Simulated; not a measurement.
# TbAl, a composed functional: a self-consistent calculation at fixed positions

Program: an electronic-structure code (development build), plane waves with its own PAW datasets. The cell is a known structure type with other elements put in, then strained and with its atoms displaced. It was generated, and needn't be a real material.

## Input

Lengths are in Å, energies in eV and positions fractional. Keys for the starting density, mixing and convergence are left out.

```yaml
crystal:
  lattice:
    - [0.02911, 3.026046, 3.023069]
    - [3.003035, 0.002605, 3.049574]
    - [3.013927, 3.063444, -0.008287]
  atoms:
    - { symbol: Tb, position: [0.053517, 0.018489, 0.934845] }
    - { symbol: Al, position: [0.447153, 0.520444, 0.521825] }
kpoints:
  mp_grid: { grid: [5, 5, 5], shift: [0.5, 0.5, 0.0] }
magnetization:
  spin_polarized: false
scf:
  occupations: { method: fermi_dirac }
  lower_state_search: "off"
hamiltonian:
  pseudopotentials: { kind: paw }
  xc: { exchange: { b88: 0.34, rpbe: 0.66 }, correlation: pbe }
basis:
  ecutwfc: 420
```

## Result

- Free energy: -10495.9720 eV per cell, -5247.9860 eV per atom (its zero depends on the PAW datasets)
- Energy extrapolated to zero smearing: -10495.5511 eV per cell
- Valence electrons: 22
- k-points at the start of the run: 63
- Spin: not polarised

Electrons near each atom are the smooth valence density's integral over a sphere (radii in Å: Tb 1.40, Al 1.40). The spheres may overlap, only waves up to 11 Å⁻¹ are summed, and the values aren't ionic charges.

| Atom | Electrons |
|---|---|
| Tb 1 | 16.88 |
| Al 2 | 2.02 |

Long-wave Fourier components of the smooth valence density, as its integral over the cell times exp(-iG·r), in electrons:

| h k l | d, Å | Re | Im |
|---|---|---|---|
| 0 0 1 | 3.515 | 11.0 | 5.33 |
| 1 1 1 | 3.503 | 12.1 | -0.62 |
| 0 1 0 | 3.498 | 12.0 | -1.39 |
| 1 0 0 | 3.458 | 11.3 | -4.57 |
| 1 0 1 | 3.043 | 12.1 | 0.96 |
| 1 1 0 | 3.040 | 11.0 | -4.95 |
| 0 1 1 | 2.994 | 11.5 | 3.17 |
| 0 1 -1 | 2.163 | 7.38 | -4.33 |
| 1 1 2 | 2.148 | 7.90 | 3.07 |
| 1 2 1 | 2.140 | 8.30 | -1.35 |
| 2 1 1 | 2.139 | 7.82 | -3.18 |
| 1 0 -1 | 2.127 | 6.11 | -5.77 |
| 1 -1 0 | 2.120 | 8.13 | -1.88 |
| 1 0 2 | 1.844 | 6.26 | 3.27 |

This state isn't known to be the ground state.
